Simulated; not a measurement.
# Ir2LiO6Ag3, PBE: a self-consistent calculation at fixed positions

Program: an electronic-structure code (development build), plane waves with its own PAW datasets. The cell is strained, with displaced atoms. It was generated, and needn't be a real material.

## Input

Lengths are in Å, energies in eV and positions fractional. Keys for the starting density, mixing and convergence are left out.

```yaml
crystal:
  lattice:
    - [2.69789, 4.583947, -0.027238]
    - [2.602625, -4.528906, -0.002992]
    - [1.839995, 0.035295, -6.353952]
  atoms:
    - { symbol: Ir, position: [0.35585, 0.641492, 5.7e-05] }
    - { symbol: Ir, position: [0.674483, 0.368719, 0.004462] }
    - { symbol: Li, position: [0.965973, 0.965063, 0.004864] }
    - { symbol: O, position: [0.411132, 0.409594, 0.799379] }
    - { symbol: O, position: [0.626848, 0.623144, 0.193542] }
    - { symbol: O, position: [0.771333, 0.060921, 0.836354] }
    - { symbol: O, position: [0.885242, 0.246553, 0.172418] }
    - { symbol: O, position: [0.279335, 0.908922, 0.167076] }
    - { symbol: O, position: [0.082609, 0.745738, 0.807303] }
    - { symbol: Ag, position: [0.832403, 0.156739, 0.495873] }
    - { symbol: Ag, position: [0.18099, 0.82177, 0.509618] }
    - { symbol: Ag, position: [0.519037, 0.499144, 0.496965] }
kpoints:
  mp_grid: { grid: [4, 4, 3], shift: [0.5, 0.0, 0.5] }
magnetization:
  spin_polarized: false
scf:
  occupations: { method: fermi_dirac }
  lower_state_search: "off"
hamiltonian:
  pseudopotentials: { kind: paw }
  xc: pbe
basis:
  ecutwfc: 420
```

## Result

- Free energy: -50242.2957 eV per cell, -4186.8580 eV per atom (its zero depends on the PAW datasets)
- Energy extrapolated to zero smearing: -50242.2343 eV per cell
- Valence electrons: 130
- k-points at the start of the run: 24
- Spin: not polarised

Electrons near each atom are the smooth valence density's integral over a sphere (radii in Å: Ir 1.40, Li 1.40, O 0.95, Ag 1.40). The spheres may overlap, only waves up to 11 Å⁻¹ are summed, and the values aren't ionic charges.

| Atom | Electrons |
|---|---|
| Ir 1 | 15.96 |
| Ir 2 | 16.05 |
| Li 3 | 4.01 |
| O 4 | 5.69 |
| O 5 | 5.71 |
| O 6 | 5.55 |
| O 7 | 5.64 |
| O 8 | 5.58 |
| O 9 | 5.64 |
| Ag 10 | 18.06 |
| Ag 11 | 18.27 |
| Ag 12 | 18.45 |

Long-wave Fourier components of the smooth valence density, as its integral over the cell times exp(-iG·r), in electrons:

| h k l | d, Å | Re | Im |
|---|---|---|---|
| 0 0 1 | 6.343 | -5.17 | 0.12 |
| 1 -1 0 | 4.556 | -7.00 | 1.02 |
| 1 0 0 | 4.474 | -12.6 | 4.96 |
| 0 1 0 | 4.404 | -13.5 | 3.70 |
| 1 0 1 | 4.187 | -5.17 | 3.72 |
| 0 1 1 | 4.117 | -12.5 | 0.40 |
| 1 -1 1 | 3.709 | -3.87 | 3.16 |
| 1 -1 -1 | 3.691 | -5.18 | -0.44 |
| 1 0 -1 | 3.287 | -11.5 | -0.25 |
| 0 1 -1 | 3.265 | -9.27 | 0.18 |
| 0 0 2 | 3.172 | 44.2 | -2.09 |
| 1 0 2 | 2.964 | -10.7 | 2.37 |
| 0 1 2 | 2.934 | -7.42 | -0.47 |
| 1 1 1 | 2.630 | -30.5 | 0.13 |

This state isn't known to be the ground state.
